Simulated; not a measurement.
# Zn2, a composed functional: a self-consistent calculation at fixed positions

Program: an electronic-structure code (development build), plane waves with its own PAW datasets. The system is an isolated atom, molecule or cluster in a periodic box.

## Input

Lengths are in Å, energies in eV and positions fractional. Keys for the starting density, mixing and convergence are left out.

```yaml
crystal:
  lattice:
    - [14.938395, 0.0, 0.0]
    - [0.0, 11.25435, 0.0]
    - [0.0, 0.0, 10.98598]
  atoms:
    - { symbol: Zn, position: [0.790356, 0.913767, 0.596417] }
    - { symbol: Zn, position: [0.996019, 0.95164, 0.644547] }
kpoints:
  mp_grid: { grid: [1, 1, 1], shift: [0.0, 0.0, 0.0] }
magnetization:
  spin_polarized: false
scf:
  occupations: { method: fermi_dirac }
  lower_state_search: "off"
hamiltonian:
  pseudopotentials: { kind: paw }
  xc:
    exchange: { pbe: { weight: 1.0, kappa: 0.717, mu: 0.1764 } }
    correlation: pbe
basis:
  ecutwfc: 420
```

## Result

- Free energy: -6595.4059 eV per cell, -3297.7029 eV per atom (its zero depends on the PAW datasets)
- Energy extrapolated to zero smearing: -6595.4059 eV per cell
- Valence electrons: 24
- k-points at the start of the run: 1
- Spin: not polarised

Electrons near each atom are the smooth valence density's integral over a sphere (radii in Å: Zn 1.40). The spheres may overlap, only waves up to 11 Å⁻¹ are summed, and the values aren't ionic charges.

| Atom | Electrons |
|---|---|
| Zn 1 | 10.84 |
| Zn 2 | 10.84 |

Long-wave Fourier components of the smooth valence density, as its integral over the cell times exp(-iG·r), in electrons:

| h k l | d, Å | Re | Im |
|---|---|---|---|
| 1 0 0 | 14.938 | 14.7 | 11.7 |
| 0 1 0 | 11.254 | 21.0 | 9.47 |
| 0 0 1 | 10.986 | -16.7 | 15.7 |
| 1 1 0 | 8.989 | 7.55 | 14.6 |
| 1 -1 0 | 8.989 | 19.1 | 4.85 |
| 1 0 1 | 8.850 | -15.8 | 1.36 |
| 1 0 -1 | 8.850 | -2.85 | -19.8 |
| 0 1 1 | 7.861 | -20.5 | 7.11 |
| 0 1 -1 | 7.861 | -8.57 | -20.8 |
| 2 0 0 | 7.469 | 1.38 | 5.95 |
| 1 1 1 | 6.957 | -12.7 | -4.45 |
| 1 1 -1 | 6.957 | 5.00 | -17.4 |
| 1 -1 1 | 6.957 | -15.0 | 8.38 |
| 1 -1 -1 | 6.957 | -11.0 | -17.4 |

This state isn't known to be the ground state.
